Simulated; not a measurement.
# O4Cl2Cd2Bi2, PBE: a self-consistent calculation at fixed positions

Program: an electronic-structure code (development build), plane waves with its own PAW datasets. The cell is a slab in vacuum. It was generated, and needn't be a real material.

## Input

Lengths are in Å, energies in eV and positions fractional. Keys for the starting density, mixing and convergence are left out.

```yaml
crystal:
  lattice:
    - [6.054181, 0.0, 0.0]
    - [0.00649, -4.157636, 0.0]
    - [0.0, 0.0, 19.520785]
  atoms:
    - { symbol: O, position: [0.357557, 0.241524, 0.219071] }
    - { symbol: O, position: [0.271486, 0.730971, 0.324025] }
    - { symbol: O, position: [0.523511, 0.260637, 0.0431] }
    - { symbol: O, position: [0.358713, 0.736, 0.117941] }
    - { symbol: Cl, position: [0.90241, 0.744209, 0.201575] }
    - { symbol: Cl, position: [0.732007, 0.233257, 0.345412] }
    - { symbol: Cd, position: [0.504972, 0.738918, 0.236385] }
    - { symbol: Cd, position: [0.132012, 0.230457, 0.306803] }
    - { symbol: Bi, position: [0.233058, 0.244471, 0.117407] }
    - { symbol: Bi, position: [0.664946, 0.75193, 0.044254] }
kpoints:
  mp_grid: { grid: [3, 4, 1], shift: [0.0, 0.0, 0.0] }
magnetization:
  spin_polarized: false
scf:
  occupations: { method: fermi_dirac }
  lower_state_search: "off"
hamiltonian:
  pseudopotentials: { kind: paw }
  xc: pbe
basis:
  ecutwfc: 420
```

## Result

- Free energy: -45728.6677 eV per cell, -4572.8668 eV per atom (its zero depends on the PAW datasets)
- Energy extrapolated to zero smearing: -45728.5583 eV per cell
- Valence electrons: 108
- k-points at the start of the run: 7
- Spin: not polarised

Electrons near each atom are the smooth valence density's integral over a sphere (radii in Å: O 0.95, Cl 1.28, Cd 1.40, Bi 1.40). The spheres may overlap, only waves up to 11 Å⁻¹ are summed, and the values aren't ionic charges.

| Atom | Electrons |
|---|---|
| O 1 | 5.63 |
| O 2 | 5.45 |
| O 3 | 5.61 |
| O 4 | 5.64 |
| Cl 5 | 6.17 |
| Cl 6 | 6.13 |
| Cd 7 | 18.68 |
| Cd 8 | 18.65 |
| Bi 9 | 12.81 |
| Bi 10 | 12.66 |

Long-wave Fourier components of the smooth valence density, as its integral over the cell times exp(-iG·r), in electrons:

| h k l | d, Å | Re | Im |
|---|---|---|---|
| 0 0 1 | 19.521 | 26.4 | -81.3 |
| 0 0 2 | 9.760 | -31.3 | -15.8 |
| 0 0 3 | 6.507 | 16.2 | 5.97 |
| 1 0 0 | 6.054 | -20.1 | -18.4 |
| 1 0 1 | 5.782 | -37.9 | 13.8 |
| 1 0 -1 | 5.782 | 3.58 | -8.64 |
| 1 0 2 | 5.145 | -3.99 | 35.2 |
| 1 0 -2 | 5.145 | 0.60 | 3.16 |
| 0 0 4 | 4.880 | 9.53 | -29.0 |
| 1 0 3 | 4.432 | 9.65 | 3.47 |
| 1 0 -3 | 4.432 | 0.37 | 5.77 |
| 0 1 0 | 4.158 | 0.50 | 0.12 |
| 0 1 1 | 4.066 | -1.73 | 8.05 |
| 0 1 -1 | 4.066 | -0.38 | 9.16 |

This state isn't known to be the ground state.
